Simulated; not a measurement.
# CoCl2, ωPBEh: a self-consistent calculation at fixed positions

Program: an electronic-structure code (development build), plane waves with its own PAW datasets. The cell is a known structure type with other elements put in, at an estimated volume. It was generated, and needn't be a real material.

## Input

Lengths are in Å, energies in eV and positions fractional. Keys for the starting density, mixing and convergence are left out.

```yaml
crystal:
  lattice:
    - [1.10914632, -3.41056746, 0.0]
    - [0.0, 1.8856338, -3.05066821]
    - [5.79822738, 0.0, 0.0]
  atoms:
    - { symbol: Co, position: [0.0, 0.0, 0.0], spin: 3.0 }
    - { symbol: Cl, position: [0.5, 0.75, 0.75] }
    - { symbol: Cl, position: [0.5, 0.25, 0.25] }
kpoints:
  mp_grid: { grid: [6, 6, 4], shift: [0, 0, 0] }
magnetization:
  spin_polarized: true
scf:
  occupations: { method: fermi_dirac }
hamiltonian:
  pseudopotentials: { kind: paw }
  xc: wpbeh
basis:
  ecutwfc: 420
```

## Result

- Free energy: -7290.0687 eV per cell, -2430.0229 eV per atom (its zero depends on the PAW datasets)
- Energy extrapolated to zero smearing: -7290.0687 eV per cell
- Valence electrons: 31
- k-points at the start of the run: 47
- Spin: collinear
- Total spin moment of the cell: about 3.0 μB

Electrons near each atom are the smooth valence density's integral over a sphere (radii in Å: Co 1.39, Cl 1.28). The spheres may overlap, only waves up to 11 Å⁻¹ are summed, and the values aren't ionic charges. The spin moments are the program's own, from other spheres that don't overlap.

| Atom | Electrons | Spin moment, μB |
|---|---|---|
| Co 1 | 16.01 | 2.69 |
| Cl 2 | 6.28 | 0.11 |
| Cl 3 | 6.28 | 0.11 |

Long-wave Fourier components of the smooth valence density, as its integral over the cell times exp(-iG·r), in electrons:

| h k l | d, Å | Re | Im |
|---|---|---|---|
| 0 0 1 | 5.416 | 15.1 | 0.00 |
| 1 -1 0 | 3.051 | 12.5 | 0.00 |
| 1 0 1 | 3.051 | 12.5 | 0.00 |
| 0 1 0 | 3.051 | 12.5 | 0.00 |
| 1 0 0 | 2.901 | 5.50 | 0.00 |
| 1 -1 1 | 2.901 | 5.50 | 0.00 |
| 0 1 1 | 2.901 | 5.50 | 0.00 |
| 0 0 2 | 2.708 | 5.88 | 0.00 |
| 1 0 2 | 2.467 | 16.1 | 0.00 |
| 1 -1 -1 | 2.467 | 16.1 | 0.00 |
| 0 1 -1 | 2.467 | 16.1 | 0.00 |
| 0 1 2 | 2.245 | 10.4 | 0.00 |
| 1 0 -1 | 2.245 | 10.4 | 0.00 |
| 1 -1 2 | 2.245 | 10.4 | 0.00 |

This state isn't known to be the ground state.
